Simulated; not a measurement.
# La2F2O2, a composed functional: a self-consistent calculation at fixed positions

Program: an electronic-structure code (development build), plane waves with its own PAW datasets. The cell is disordered. It was generated, and needn't be a real material.

## Input

Lengths are in Å, energies in eV and positions fractional. Keys for the starting density, mixing and convergence are left out.

```yaml
crystal:
  lattice:
    - [5.089907, -0.385191, -0.439525]
    - [0.471469, 4.356356, 0.558613]
    - [-0.300915, -0.092733, 4.666817]
  atoms:
    - { symbol: La, position: [0.336815, 0.87043, 0.017802] }
    - { symbol: La, position: [0.992742, 0.418803, 0.486755] }
    - { symbol: F, position: [0.503138, 0.675059, 0.558734] }
    - { symbol: F, position: [0.819527, 0.971798, 0.937575] }
    - { symbol: O, position: [0.619768, 0.310266, 0.8117] }
    - { symbol: O, position: [0.502719, 0.07753, 0.525694] }
kpoints:
  mp_grid: { grid: [4, 4, 4], shift: [0.0, 0.0, 0.5] }
magnetization:
  spin_polarized: false
scf:
  occupations: { method: methfessel_paxton, width: 0.0255 }
  lower_state_search: "off"
hamiltonian:
  pseudopotentials: { kind: paw }
  xc: { exchange: { b88: 0.4, pbe: 0.6 }, correlation: pbe }
basis:
  ecutwfc: 420
```

## Result

- Free energy: -15269.4795 eV per cell, -2544.9132 eV per atom (its zero depends on the PAW datasets)
- Energy extrapolated to zero smearing: -15269.4793 eV per cell
- Valence electrons: 48
- k-points at the start of the run: 32
- Spin: not polarised

Electrons near each atom are the smooth valence density's integral over a sphere (radii in Å: La 1.40, F 0.96, O 0.95). The spheres may overlap, only waves up to 11 Å⁻¹ are summed, and the values aren't ionic charges.

| Atom | Electrons |
|---|---|
| La 1 | 8.18 |
| La 2 | 8.13 |
| F 3 | 6.68 |
| F 4 | 6.67 |
| O 5 | 5.45 |
| O 6 | 5.47 |

Long-wave Fourier components of the smooth valence density, as its integral over the cell times exp(-iG·r), in electrons:

| h k l | d, Å | Re | Im |
|---|---|---|---|
| 1 0 0 | 5.064 | -9.60 | 3.80 |
| 0 0 1 | 4.601 | -3.14 | 9.20 |
| 0 1 0 | 4.392 | 4.83 | 0.79 |
| 1 0 -1 | 3.694 | 9.07 | 6.64 |
| 1 1 0 | 3.379 | 1.20 | -2.38 |
| 0 1 1 | 3.356 | 12.4 | 2.60 |
| 1 -1 0 | 3.260 | -8.35 | 4.25 |
| 1 0 1 | 3.175 | -1.27 | -3.21 |
| 0 1 -1 | 3.024 | 6.88 | 1.55 |
| 1 -1 -1 | 2.910 | 2.70 | -3.14 |
| 1 1 -1 | 2.751 | 10.5 | 1.91 |
| 1 1 1 | 2.697 | 5.13 | 10.4 |
| 2 0 0 | 2.532 | 7.37 | 2.54 |
| 1 -1 1 | 2.465 | 3.54 | -1.16 |

This state isn't known to be the ground state.
